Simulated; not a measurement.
# N8BaSrFe4, PBE: a self-consistent calculation at fixed positions

Program: an electronic-structure code (development build), plane waves with its own PAW datasets. The cell is a slab in vacuum. It was generated, and needn't be a real material.

## Input

Lengths are in Å, energies in eV and positions fractional. Keys for the starting density, mixing and convergence are left out.

```yaml
crystal:
  lattice:
    - [5.534897, 0.0, 0.0]
    - [-2.75235, -4.574585, 0.0]
    - [0.0, 0.0, 16.694325]
  atoms:
    - { symbol: "N", position: [0.623591, 0.269929, 0.290707] }
    - { symbol: "N", position: [0.332691, 0.633443, 0.298495] }
    - { symbol: Ba, position: [0.915025, 0.948981, 0.296178] }
    - { symbol: "N", position: [0.942057, 0.239865, 0.441103] }
    - { symbol: "N", position: [0.303499, 0.914668, 0.437919] }
    - { symbol: "N", position: [0.588877, 0.541408, 0.430078] }
    - { symbol: "N", position: [0.633235, 0.018736, 0.143844] }
    - { symbol: "N", position: [0.980208, 0.612234, 0.138071] }
    - { symbol: "N", position: [0.353783, 0.353421, 0.150278] }
    - { symbol: Sr, position: [0.00791, 0.996688, 0.045972] }
    - { symbol: Fe, position: [0.598928, 0.238685, 0.391225] }
    - { symbol: Fe, position: [0.655287, 0.291614, 0.18938] }
    - { symbol: Fe, position: [0.34043, 0.634287, 0.186045] }
    - { symbol: Fe, position: [0.32287, 0.605994, 0.402777] }
kpoints:
  mp_grid: { grid: [4, 4, 1], shift: [0.5, 0.0, 0.0] }
magnetization:
  spin_polarized: false
scf:
  occupations: { method: fermi_dirac }
  lower_state_search: "off"
hamiltonian:
  pseudopotentials: { kind: paw }
  xc: pbe
basis:
  ecutwfc: 420
```

## Result

- Free energy: -30483.4300 eV per cell, -2177.3879 eV per atom (its zero depends on the PAW datasets)
- Energy extrapolated to zero smearing: -30483.2451 eV per cell
- Valence electrons: 124
- k-points at the start of the run: 8
- Spin: not polarised

Electrons near each atom are the smooth valence density's integral over a sphere (radii in Å: N 1.02, Ba 1.40, Sr 1.40, Fe 1.40). The spheres may overlap, only waves up to 11 Å⁻¹ are summed, and the values aren't ionic charges.

| Atom | Electrons |
|---|---|
| N 1 | 5.04 |
| N 2 | 4.80 |
| Ba 3 | 7.38 |
| N 4 | 4.41 |
| N 5 | 4.68 |
| N 6 | 4.81 |
| N 7 | 5.01 |
| N 8 | 4.62 |
| N 9 | 4.91 |
| Sr 10 | 8.00 |
| Fe 11 | 17.12 |
| Fe 12 | 17.57 |
| Fe 13 | 16.77 |
| Fe 14 | 17.04 |

Long-wave Fourier components of the smooth valence density, as its integral over the cell times exp(-iG·r), in electrons:

| h k l | d, Å | Re | Im |
|---|---|---|---|
| 0 0 1 | 16.694 | -14.1 | -87.1 |
| 0 0 2 | 8.347 | -14.6 | 8.57 |
| 0 0 3 | 5.565 | -16.6 | -28.8 |
| 1 0 0 | 4.743 | -27.3 | -2.31 |
| 1 -1 0 | 4.729 | -17.7 | 6.87 |
| 0 1 0 | 4.575 | -15.0 | -9.20 |
| 1 0 1 | 4.562 | 14.6 | 27.1 |
| 1 0 -1 | 4.562 | 14.1 | -20.6 |
| 1 -1 1 | 4.550 | 13.9 | 13.1 |
| 1 -1 -1 | 4.550 | 4.16 | -19.2 |
| 0 1 1 | 4.412 | 0.75 | 17.2 |
| 0 1 -1 | 4.412 | 14.7 | -11.5 |
| 0 0 4 | 4.174 | -25.1 | 39.1 |
| 1 0 2 | 4.123 | 14.5 | -14.1 |

This state isn't known to be the ground state.
